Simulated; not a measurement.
# Au8K4, a composed functional: a self-consistent calculation at fixed positions

Program: an electronic-structure code (development build), plane waves with its own PAW datasets. The cell is a crystal's, with a point defect. It was generated, and needn't be a real material.

## Input

Lengths are in Å, energies in eV and positions fractional. Keys for the starting density, mixing and convergence are left out.

```yaml
crystal:
  lattice:
    - [2.808269, 4.791125, 0.003522]
    - [-2.80894, 4.791513, 0.015193]
    - [-0.020323, 0.018815, 9.790903]
  atoms:
    - { symbol: Au, position: [0.164326, 0.156029, 0.244853] }
    - { symbol: K, position: [0.818502, 0.295217, 0.742218] }
    - { symbol: Au, position: [0.688402, 0.160378, 0.259911] }
    - { symbol: Au, position: [0.814501, 0.813738, 0.733612] }
    - { symbol: Au, position: [0.189154, 0.662032, 0.246334] }
    - { symbol: Au, position: [0.291801, 0.843023, 0.761585] }
    - { symbol: Au, position: [0.005617, 0.003105, 0.006637] }
    - { symbol: Au, position: [0.966839, 0.985735, 0.492611] }
    - { symbol: Au, position: [0.368973, 0.310313, 0.94819] }
    - { symbol: K, position: [0.652378, 0.693459, 0.434483] }
    - { symbol: K, position: [0.332387, 0.32287, 0.551038] }
    - { symbol: K, position: [0.670027, 0.647901, 0.0498] }
kpoints:
  mp_grid: { grid: [4, 4, 2], shift: [0.5, 0.0, 0.5] }
magnetization:
  spin_polarized: false
scf:
  occupations: { method: fermi_dirac, width: 0.0168 }
  lower_state_search: "off"
hamiltonian:
  pseudopotentials: { kind: paw }
  xc: { exchange: rpw86, correlation: lyp }
basis:
  ecutwfc: 420
```

## Result

- Free energy: -111945.6831 eV per cell, -9328.8069 eV per atom (its zero depends on the PAW datasets)
- Energy extrapolated to zero smearing: -111945.6807 eV per cell
- Valence electrons: 188
- k-points at the start of the run: 16
- Spin: not polarised

Electrons near each atom are the smooth valence density's integral over a sphere (radii in Å: Au 1.40, K 1.40). The spheres may overlap, only waves up to 11 Å⁻¹ are summed, and the values aren't ionic charges.

| Atom | Electrons |
|---|---|
| Au 1 | 17.90 |
| K 2 | 8.20 |
| Au 3 | 17.93 |
| Au 4 | 17.89 |
| Au 5 | 17.89 |
| Au 6 | 17.88 |
| Au 7 | 17.85 |
| Au 8 | 17.94 |
| Au 9 | 17.71 |
| K 10 | 7.95 |
| K 11 | 7.93 |
| K 12 | 7.93 |

Long-wave Fourier components of the smooth valence density, as its integral over the cell times exp(-iG·r), in electrons:

| h k l | d, Å | Re | Im |
|---|---|---|---|
| 0 0 1 | 9.791 | 8.52 | -8.86 |
| 0 0 2 | 4.895 | -25.0 | 5.21 |
| 0 1 0 | 4.846 | 37.5 | 0.28 |
| 1 0 0 | 4.846 | 22.4 | -11.0 |
| 1 1 0 | 4.791 | 29.5 | 17.8 |
| 0 1 1 | 4.353 | -26.3 | -7.50 |
| 1 0 -1 | 4.346 | 2.63 | -6.45 |
| 1 0 1 | 4.340 | -14.9 | -18.4 |
| 0 1 -1 | 4.334 | 17.3 | -11.4 |
| 1 1 1 | 4.310 | 5.33 | -9.67 |
| 1 1 -1 | 4.297 | -5.73 | 7.91 |
| 0 1 2 | 3.454 | 3.02 | -12.1 |
| 1 0 -2 | 3.447 | -2.77 | 12.3 |
| 1 0 2 | 3.441 | 5.64 | -2.73 |

This state isn't known to be the ground state.
